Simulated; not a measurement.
# TmP, r2SCAN +U: a self-consistent calculation at fixed positions

Program: an electronic-structure code (development build), plane waves with its own PAW datasets. The cell is a known structure type with other elements put in, at an estimated volume. It was generated, and needn't be a real material.

## Input

Lengths are in Å, energies in eV and positions fractional. Keys for the starting density, mixing and convergence are left out.

```yaml
crystal:
  lattice:
    - [0.0, 2.80205365, 2.80205365]
    - [2.80205365, 0.0, 2.80205365]
    - [2.80205365, 2.80205365, 0.0]
  atoms:
    - { symbol: Tm, position: [0.0, 0.0, 0.0], spin: 2.0 }
    - { symbol: P, position: [0.5, 0.5, 0.5] }
kpoints:
  mp_grid: { grid: [6, 6, 6], shift: [0.0, 0.0, 0.0] }
magnetization:
  spin_polarized: true
scf:
  occupations: { method: fermi_dirac, width: 0.0384 }
hamiltonian:
  pseudopotentials: { kind: paw }
  xc: r2scan
  hubbard:
    projectors: all-electron-ortho-atomic
    sites: [{ species: Tm, l: f, u_eff: 3.82 }]
basis:
  ecutwfc: 500
```

## Result

- Free energy: -13685.1627 eV per cell, -6842.5814 eV per atom (its zero depends on the PAW datasets)
- Energy extrapolated to zero smearing: -13685.1623 eV per cell
- Valence electrons: 28
- k-points at the start of the run: 112 (the crystal's symmetry wasn't imposed)
- Spin: collinear
- Total spin moment of the cell: about 2.0 μB

Electrons near each atom are the smooth valence density's integral over a sphere (radii in Å: Tm 1.40, P 1.39). The spheres may overlap, only waves up to 11 Å⁻¹ are summed, and the values aren't ionic charges. The spin moments are the program's own, from other spheres that don't overlap.

| Atom | Electrons | Spin moment, μB |
|---|---|---|
| Tm 1 | 20.65 | 1.99 |
| P 2 | 4.72 | -0.02 |

Eigenvalues of the Hubbard occupation matrices (spin up; spin down):

- Tm 1 4f: 1.00 1.00 1.00 1.00 1.00 1.00 1.00; 0.02 0.02 1.00 1.00 1.00 1.00 1.00

Long-wave Fourier components of the smooth valence density, as its integral over the cell times exp(-iG·r), in electrons:

| h k l | d, Å | Re | Im |
|---|---|---|---|
| 0 0 1 | 3.236 | 14.0 | 0.00 |
| 0 1 0 | 3.236 | 14.0 | 0.00 |
| 1 0 0 | 3.236 | 14.0 | 0.00 |
| 1 1 1 | 3.236 | 14.0 | 0.00 |
| 0 1 1 | 2.802 | 16.5 | 0.00 |
| 1 0 1 | 2.802 | 16.5 | 0.00 |
| 1 1 0 | 2.802 | 16.5 | 0.00 |
| 0 1 -1 | 1.981 | 11.6 | 0.00 |
| 1 0 -1 | 1.981 | 11.6 | 0.00 |
| 1 1 2 | 1.981 | 11.6 | 0.00 |
| 1 2 1 | 1.981 | 11.6 | 0.00 |
| 1 -1 0 | 1.981 | 11.6 | 0.00 |
| 2 1 1 | 1.981 | 11.6 | 0.00 |
| 1 1 -1 | 1.690 | 9.63 | 0.00 |

This state isn't known to be the ground state. An open f shell has many self-consistent states, and a run often ends in a higher one.
